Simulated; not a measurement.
# PbH, a composed functional: a self-consistent calculation at fixed positions

Program: an electronic-structure code (development build), plane waves with its own PAW datasets. The system is an isolated atom, molecule or cluster in a periodic box.

## Input

Lengths are in Å, energies in eV and positions fractional. Keys for the starting density, mixing and convergence are left out.

```yaml
crystal:
  lattice:
    - [8.332875, 0.0, 0.0]
    - [0.0, 9.866289, 0.0]
    - [0.0, 0.0, 10.181336]
  atoms:
    - { symbol: Pb, position: [0.513051542, 0.590430558, 0.426605462], spin: 0.5 }
    - { symbol: H, position: [0.486948458, 0.409569442, 0.573394538], spin: 0.5 }
kpoints:
  mp_grid: { grid: [1, 1, 1], shift: [0.0, 0.0, 0.0] }
magnetization:
  spin_polarized: true
scf:
  occupations: { method: fermi_dirac }
hamiltonian:
  pseudopotentials: { kind: paw }
  xc:
    exchange: { pbe: { weight: 1.0, kappa: 0.63, mu: 0.1623 } }
    correlation: lda
basis:
  ecutwfc: 420
```

## Result

- Free energy: -11913.6946 eV per cell, -5956.8473 eV per atom (its zero depends on the PAW datasets)
- Energy extrapolated to zero smearing: -11913.6226 eV per cell
- Valence electrons: 15
- k-points at the start of the run: 1
- Spin: collinear
- Total spin moment of the cell: about 1.0 μB

Electrons near each atom are the smooth valence density's integral over a sphere (radii in Å: Pb 1.40, H 0.66). The spheres may overlap, only waves up to 11 Å⁻¹ are summed, and the values aren't ionic charges. The spin moments are the program's own, from other spheres that don't overlap.

| Atom | Electrons | Spin moment, μB |
|---|---|---|
| Pb 1 | 11.82 | 0.12 |
| H 2 | 0.54 | -0.02 |

Long-wave Fourier components of the smooth valence density, as its integral over the cell times exp(-iG·r), in electrons:

| h k l | d, Å | Re | Im |
|---|---|---|---|
| 0 0 1 | 10.181 | -12.6 | -5.21 |
| 0 1 0 | 9.866 | -11.8 | 6.27 |
| 1 0 0 | 8.333 | -13.6 | 0.93 |
| 0 1 1 | 7.085 | 13.1 | -1.17 |
| 0 1 -1 | 7.085 | 6.74 | -9.35 |
| 1 0 1 | 6.449 | 12.0 | 3.97 |
| 1 0 -1 | 6.449 | 11.0 | -5.53 |
| 1 1 0 | 6.366 | 10.2 | -6.45 |
| 1 -1 0 | 6.366 | 11.3 | 4.99 |
| 1 1 1 | 5.398 | -11.9 | 1.90 |
| 1 1 -1 | 5.398 | -5.33 | 8.98 |
| 1 -1 1 | 5.398 | -7.04 | -8.15 |
| 1 -1 -1 | 5.398 | -12.1 | -0.25 |
| 0 0 2 | 5.091 | 7.11 | 7.80 |

This state isn't known to be the ground state.
